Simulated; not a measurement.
# AuN2Sb3, a composed functional: a self-consistent calculation at fixed positions

Program: an electronic-structure code (development build), plane waves with its own PAW datasets. The cell is a known structure type with other elements put in, then strained and with its atoms displaced. It was generated, and needn't be a real material.

## Input

Lengths are in Å, energies in eV and positions fractional. Keys for the starting density, mixing and convergence are left out.

```yaml
crystal:
  lattice:
    - [3.664074, -0.083146, -0.010436]
    - [-0.083146, 3.858665, 0.032392]
    - [-0.023035, 0.071494, 8.108964]
  atoms:
    - { symbol: Au, position: [0.962631, 0.97881, 0.987333] }
    - { symbol: "N", position: [0.951567, 0.489476, 0.713078] }
    - { symbol: "N", position: [0.506125, 0.94825, 0.249465] }
    - { symbol: Sb, position: [0.505451, 0.439315, 0.021798] }
    - { symbol: Sb, position: [0.975334, 0.481625, 0.358925] }
    - { symbol: Sb, position: [0.554731, 0.951493, 0.619465] }
kpoints:
  mp_grid: { grid: [5, 5, 3], shift: [0.5, 0.5, 0.5] }
magnetization:
  spin_polarized: false
scf:
  occupations: { method: fermi_dirac }
  lower_state_search: "off"
hamiltonian:
  pseudopotentials: { kind: paw }
  xc: { exchange: { rpw86: 0.53, pbe: 0.47 }, correlation: lda }
basis:
  ecutwfc: 420
```

## Result

- Free energy: -33769.8289 eV per cell, -5628.3048 eV per atom (its zero depends on the PAW datasets)
- Energy extrapolated to zero smearing: -33769.7742 eV per cell
- Valence electrons: 74
- k-points at the start of the run: 38
- Spin: not polarised

Electrons near each atom are the smooth valence density's integral over a sphere (radii in Å: Au 1.40, N 1.02, Sb 1.40). The spheres may overlap, only waves up to 11 Å⁻¹ are summed, and the values aren't ionic charges.

| Atom | Electrons |
|---|---|
| Au 1 | 18.08 |
| N 2 | 4.46 |
| N 3 | 4.48 |
| Sb 4 | 13.21 |
| Sb 5 | 12.87 |
| Sb 6 | 12.85 |

Long-wave Fourier components of the smooth valence density, as its integral over the cell times exp(-iG·r), in electrons:

| h k l | d, Å | Re | Im |
|---|---|---|---|
| 0 0 1 | 8.108 | 11.4 | -1.85 |
| 0 0 2 | 4.054 | 15.5 | -2.68 |
| 0 1 0 | 3.855 | 3.52 | 0.87 |
| 1 0 0 | 3.661 | 3.37 | 9.80 |
| 0 1 1 | 3.505 | 2.07 | 5.72 |
| 0 1 -1 | 3.459 | 6.18 | -12.2 |
| 1 0 -1 | 3.343 | 4.88 | 3.82 |
| 1 0 1 | 3.330 | 0.56 | -4.27 |
| 0 1 2 | 2.818 | 7.69 | -12.9 |
| 0 1 -2 | 2.770 | 3.04 | 8.64 |
| 1 0 -2 | 2.724 | -0.83 | -16.2 |
| 1 -1 0 | 2.716 | -2.44 | 2.80 |
| 1 0 2 | 2.710 | 2.30 | 19.7 |
| 0 0 3 | 2.703 | 32.0 | 2.54 |

This state isn't known to be the ground state.
